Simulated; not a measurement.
# K3Au3Sb2, a composed functional: a self-consistent calculation at fixed positions

Program: an electronic-structure code (development build), plane waves with its own PAW datasets. The cell is strained, with displaced atoms. It was generated, and needn't be a real material.

## Input

Lengths are in Å, energies in eV and positions fractional. Keys for the starting density, mixing and convergence are left out.

```yaml
crystal:
  lattice:
    - [6.141841, 0.095358, -0.049054]
    - [-2.988338, 5.227708, 0.080694]
    - [-3.100166, 1.785845, 7.135464]
  atoms:
    - { symbol: K, position: [0.551782, 0.52256, 0.463405] }
    - { symbol: Au, position: [0.442281, 0.03124, 0.011334] }
    - { symbol: Au, position: [0.949175, 0.449942, 0.972929] }
    - { symbol: Au, position: [0.536235, 0.470115, 0.037395] }
    - { symbol: Sb, position: [0.185778, 0.749196, 0.715507] }
    - { symbol: Sb, position: [0.683701, 0.184828, 0.26272] }
    - { symbol: K, position: [0.043177, 0.853832, 0.238066] }
    - { symbol: K, position: [0.931219, 0.116955, 0.725989] }
kpoints:
  mp_grid: { grid: [2, 2, 2], shift: [0, 0, 0] }
magnetization:
  spin_polarized: false
scf:
  occupations: { method: fermi_dirac }
hamiltonian:
  pseudopotentials: { kind: paw }
  xc:
    exchange: pbe
    correlation: pbe
    exx: { coeff: 0.211, omega: 0.273 }
basis:
  ecutwfc: 420
```

## Result

The hybrid ran on the mesh above. Its free energy and density were then corrected to a 4×4×3 mesh, by adding the change that a PBE run showed between the two meshes.

- Free energy: -57046.2131 eV per cell, -7130.7766 eV per atom (its zero depends on the PAW datasets)
- Valence electrons: 114
- k-points at the start of the run: 8
- Spin: not polarised

Electrons near each atom are the smooth valence density's integral over a sphere (radii in Å: K 1.40, Au 1.40, Sb 1.40). The spheres may overlap, only waves up to 11 Å⁻¹ are summed, and the values aren't ionic charges.

| Atom | Electrons |
|---|---|
| K 1 | 7.84 |
| Au 2 | 18.24 |
| Au 3 | 17.91 |
| Au 4 | 18.27 |
| Sb 5 | 13.20 |
| Sb 6 | 14.00 |
| K 7 | 7.89 |
| K 8 | 7.88 |

Long-wave Fourier components of the smooth valence density, as its integral over the cell times exp(-iG·r), in electrons:

| h k l | d, Å | Re | Im |
|---|---|---|---|
| 0 0 1 | 7.090 | 39.0 | -4.39 |
| 1 0 0 | 5.211 | -8.91 | 6.21 |
| 1 -1 -1 | 5.112 | -7.82 | -8.48 |
| 0 1 0 | 5.092 | -7.80 | -8.07 |
| 1 0 -1 | 4.807 | -26.6 | -16.1 |
| 0 1 1 | 4.765 | -21.1 | -14.6 |
| 1 -1 0 | 4.651 | -25.3 | -20.4 |
| 1 -1 -2 | 3.777 | 10.6 | -4.55 |
| 1 0 1 | 3.775 | 6.54 | 16.9 |
| 0 1 -1 | 3.704 | 3.33 | -8.57 |
| 0 0 2 | 3.545 | 12.3 | -6.24 |
| 0 1 2 | 3.346 | -21.4 | -12.1 |
| 1 0 -2 | 3.342 | -19.4 | -2.61 |
| 1 -1 1 | 3.262 | -22.8 | -15.3 |

This state isn't known to be the ground state.
